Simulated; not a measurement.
# F6MnCsRbNa, r2SCAN: a self-consistent calculation at fixed positions

Program: an electronic-structure code (development build), plane waves with its own PAW datasets. The cell is a crystal's, with a point defect. It was generated, and needn't be a real material.

## Input

Lengths are in Å, energies in eV and positions fractional. Keys for the starting density, mixing and convergence are left out.

```yaml
crystal:
  lattice:
    - [-0.008787, 5.85825, -0.101652]
    - [6.256213, -0.008787, -0.066345]
    - [3.17228, 2.999145, -4.477128]
  atoms:
    - { symbol: F, position: [0.193558, 0.222997, 0.578476] }
    - { symbol: F, position: [0.776054, 0.78682, 0.465193] }
    - { symbol: Mn, position: [0.986131, 0.995809, 0.026032] }
    - { symbol: Cs, position: [0.702528, 0.238159, 0.555531] }
    - { symbol: Rb, position: [0.246588, 0.760647, 0.508296] }
    - { symbol: F, position: [0.206422, 0.198506, 0.000422] }
    - { symbol: F, position: [0.213529, 0.758822, 0.018333] }
    - { symbol: F, position: [0.769275, 0.779568, 0.016746] }
    - { symbol: F, position: [0.729948, 0.179165, 0.029202] }
    - { symbol: Na, position: [0.50243, 0.482943, 0.003016] }
kpoints:
  mp_grid: { grid: [4, 4, 4], shift: [0.0, 0.0, 0.0] }
magnetization:
  spin_polarized: false
scf:
  occupations: { method: fermi_dirac }
  lower_state_search: "off"
hamiltonian:
  pseudopotentials: { kind: paw }
  xc: r2scan
basis:
  ecutwfc: 500
```

## Result

- Free energy: -19224.7118 eV per cell, -1922.4712 eV per atom (its zero depends on the PAW datasets)
- Energy extrapolated to zero smearing: -19224.5342 eV per cell
- Valence electrons: 84
- k-points at the start of the run: 36
- Spin: not polarised

Electrons near each atom are the smooth valence density's integral over a sphere (radii in Å: F 0.96, Mn 1.40, Cs 1.40, Rb 1.40, Na 1.40). The spheres may overlap, only waves up to 11 Å⁻¹ are summed, and the values aren't ionic charges.

| Atom | Electrons |
|---|---|
| F 1 | 6.73 |
| F 2 | 6.74 |
| Mn 3 | 15.86 |
| Cs 4 | 6.73 |
| Rb 5 | 7.46 |
| F 6 | 6.82 |
| F 7 | 6.72 |
| F 8 | 6.74 |
| F 9 | 6.76 |
| Na 10 | 8.24 |

Long-wave Fourier components of the smooth valence density, as its integral over the cell times exp(-iG·r), in electrons:

| h k l | d, Å | Re | Im |
|---|---|---|---|
| 0 1 1 | 5.148 | 14.5 | -3.24 |
| 0 1 0 | 5.043 | 14.9 | 1.00 |
| 1 0 1 | 4.951 | 10.3 | 0.06 |
| 1 0 0 | 4.796 | 9.73 | 0.93 |
| 0 0 1 | 4.390 | 21.9 | -0.97 |
| 1 -1 0 | 4.282 | 21.6 | 0.08 |
| 1 1 1 | 4.267 | 22.3 | 1.24 |
| 0 2 1 | 3.127 | 16.2 | -6.76 |
| 1 1 2 | 3.123 | 15.2 | -0.77 |
| 1 -1 1 | 3.081 | 14.4 | -0.88 |
| 1 -1 -1 | 3.050 | 14.0 | 0.46 |
| 1 1 0 | 3.001 | 14.1 | 4.54 |
| 2 0 1 | 2.928 | 13.8 | -2.17 |
| 0 1 2 | 2.674 | 2.67 | -0.43 |

This state isn't known to be the ground state.
